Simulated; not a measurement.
# La2O2Se, a composed functional: a self-consistent calculation at fixed positions

Program: an electronic-structure code (development build), plane waves with its own PAW datasets. The cell is a known structure type with other elements put in, at an estimated volume. It was generated, and needn't be a real material.

## Input

Lengths are in Å, energies in eV and positions fractional. Keys for the starting density, mixing and convergence are left out.

```yaml
crystal:
  lattice:
    - [0.0, 3.973781, 0.0]
    - [3.973781, 0.0, 0.0]
    - [1.98689, 1.98689, -6.31863]
  atoms:
    - { symbol: La, position: [0.346, 0.346, 0.308] }
    - { symbol: La, position: [0.654, 0.654, 0.692] }
    - { symbol: O, position: [0.75, 0.25, 0.5] }
    - { symbol: O, position: [0.25, 0.75, 0.5] }
    - { symbol: Se, position: [0.0, 0.0, 0.0] }
kpoints:
  mp_grid: { grid: [5, 5, 3], shift: [0.0, 0.0, 0.0] }
magnetization:
  spin_polarized: false
scf:
  occupations: { method: cold, width: 0.044 }
  lower_state_search: "off"
hamiltonian:
  pseudopotentials: { kind: paw }
  xc: { exchange: { rpbe: 0.88, b88: 0.12 }, correlation: vwn5 }
basis:
  ecutwfc: 420
```

## Result

- Free energy: -19333.0262 eV per cell, -3866.6052 eV per atom (its zero depends on the PAW datasets)
- Energy extrapolated to zero smearing: -19333.0262 eV per cell
- Valence electrons: 50
- k-points at the start of the run: 24
- Spin: not polarised

Electrons near each atom are the smooth valence density's integral over a sphere (radii in Å: La 1.40, O 0.95, Se 1.40). The spheres may overlap, only waves up to 11 Å⁻¹ are summed, and the values aren't ionic charges.

| Atom | Electrons |
|---|---|
| La 1 | 8.35 |
| La 2 | 8.35 |
| O 3 | 5.81 |
| O 4 | 5.81 |
| Se 5 | 15.11 |

Long-wave Fourier components of the smooth valence density, as the integral over the cell of the density times exp(-iG·r), in electrons:

| h k l | d, Å | Re | Im |
|---|---|---|---|
| 0 0 1 | 6.319 | -2.83 | 0.00 |
| 0 1 0 | 3.791 | 6.22 | 0.00 |
| 0 1 1 | 3.791 | 6.22 | 0.00 |
| 1 0 0 | 3.791 | 6.22 | 0.00 |
| 1 0 1 | 3.791 | 6.22 | 0.00 |
| 0 0 2 | 3.159 | 14.2 | 0.00 |
| 0 1 2 | 2.891 | 18.2 | 0.00 |
| 0 1 -1 | 2.891 | 18.2 | 0.00 |
| 1 0 2 | 2.891 | 18.2 | 0.00 |
| 1 0 -1 | 2.891 | 18.2 | 0.00 |
| 1 1 1 | 2.810 | 8.89 | 0.00 |
| 1 -1 0 | 2.810 | 8.89 | 0.00 |
| 1 1 0 | 2.567 | 15.8 | 0.00 |
| 1 1 2 | 2.567 | 15.8 | 0.00 |

This state isn't known to be the ground state.
